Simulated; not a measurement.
# Pd4La4, a composed functional: a self-consistent calculation at fixed positions

Program: an electronic-structure code (development build), plane waves with its own PAW datasets. The cell is a known structure type with other elements put in, at an estimated volume. It was generated, and needn't be a real material.

## Input

Lengths are in Å, energies in eV and positions fractional. Keys for the starting density, mixing and convergence are left out.

```yaml
crystal:
  lattice:
    - [6.45463215, 0.0, 0.0]
    - [0.0, 4.17254376, 0.0]
    - [0.0, 0.0, 6.86658224]
  atoms:
    - { symbol: Pd, position: [0.9995, 0.25, 0.1908] }
    - { symbol: Pd, position: [0.5005, 0.75, 0.6908] }
    - { symbol: Pd, position: [0.4995, 0.25, 0.3092] }
    - { symbol: Pd, position: [0.0005, 0.75, 0.8092] }
    - { symbol: La, position: [0.185, 0.25, 0.59] }
    - { symbol: La, position: [0.315, 0.75, 0.09] }
    - { symbol: La, position: [0.685, 0.25, 0.91] }
    - { symbol: La, position: [0.815, 0.75, 0.41] }
kpoints:
  mp_grid: { grid: [3, 4, 3], shift: [0.5, 0.5, 0.0] }
magnetization:
  spin_polarized: false
scf:
  occupations: { method: fermi_dirac }
  lower_state_search: "off"
hamiltonian:
  pseudopotentials: { kind: paw }
  xc: { exchange: { slater: 0.52, b88: 0.48 }, correlation: pbe }
basis:
  ecutwfc: 420
```

## Result

- Free energy: -52105.8471 eV per cell, -6513.2309 eV per atom (its zero depends on the PAW datasets)
- Energy extrapolated to zero smearing: -52105.7373 eV per cell
- Valence electrons: 116
- k-points at the start of the run: 8
- Spin: not polarised

Electrons near each atom are the smooth valence density's integral over a sphere (radii in Å: Pd 1.40, La 1.40). The spheres may overlap, only waves up to 11 Å⁻¹ are summed, and the values aren't ionic charges.

| Atom | Electrons |
|---|---|
| Pd 1 | 17.42 |
| Pd 2 | 17.42 |
| Pd 3 | 17.42 |
| Pd 4 | 17.42 |
| La 5 | 8.39 |
| La 6 | 8.39 |
| La 7 | 8.39 |
| La 8 | 8.39 |

Long-wave Fourier components of the smooth valence density, as the integral over the cell of the density times exp(-iG·r), in electrons:

| h k l | d, Å | Re | Im |
|---|---|---|---|
| 1 0 1 | 4.703 | 12.4 | 0.00 |
| 1 0 -1 | 4.703 | 12.4 | 0.00 |
| 0 1 1 | 3.566 | -37.9 | 0.00 |
| 0 1 -1 | 3.566 | 37.9 | 0.00 |
| 0 0 2 | 3.433 | -29.5 | 0.00 |
| 2 0 0 | 3.227 | 36.9 | 0.00 |
| 1 1 1 | 3.121 | 13.3 | 0.00 |
| 1 1 -1 | 3.121 | 13.3 | 0.00 |
| 1 -1 1 | 3.121 | -13.3 | 0.00 |
| 1 -1 -1 | 3.121 | -13.3 | 0.00 |
| 1 0 2 | 3.031 | -13.5 | 0.00 |
| 1 0 -2 | 3.031 | 13.5 | 0.00 |
| 2 0 1 | 2.921 | 6.31 | 0.00 |
| 2 0 -1 | 2.921 | -6.31 | 0.00 |

This state isn't known to be the ground state.
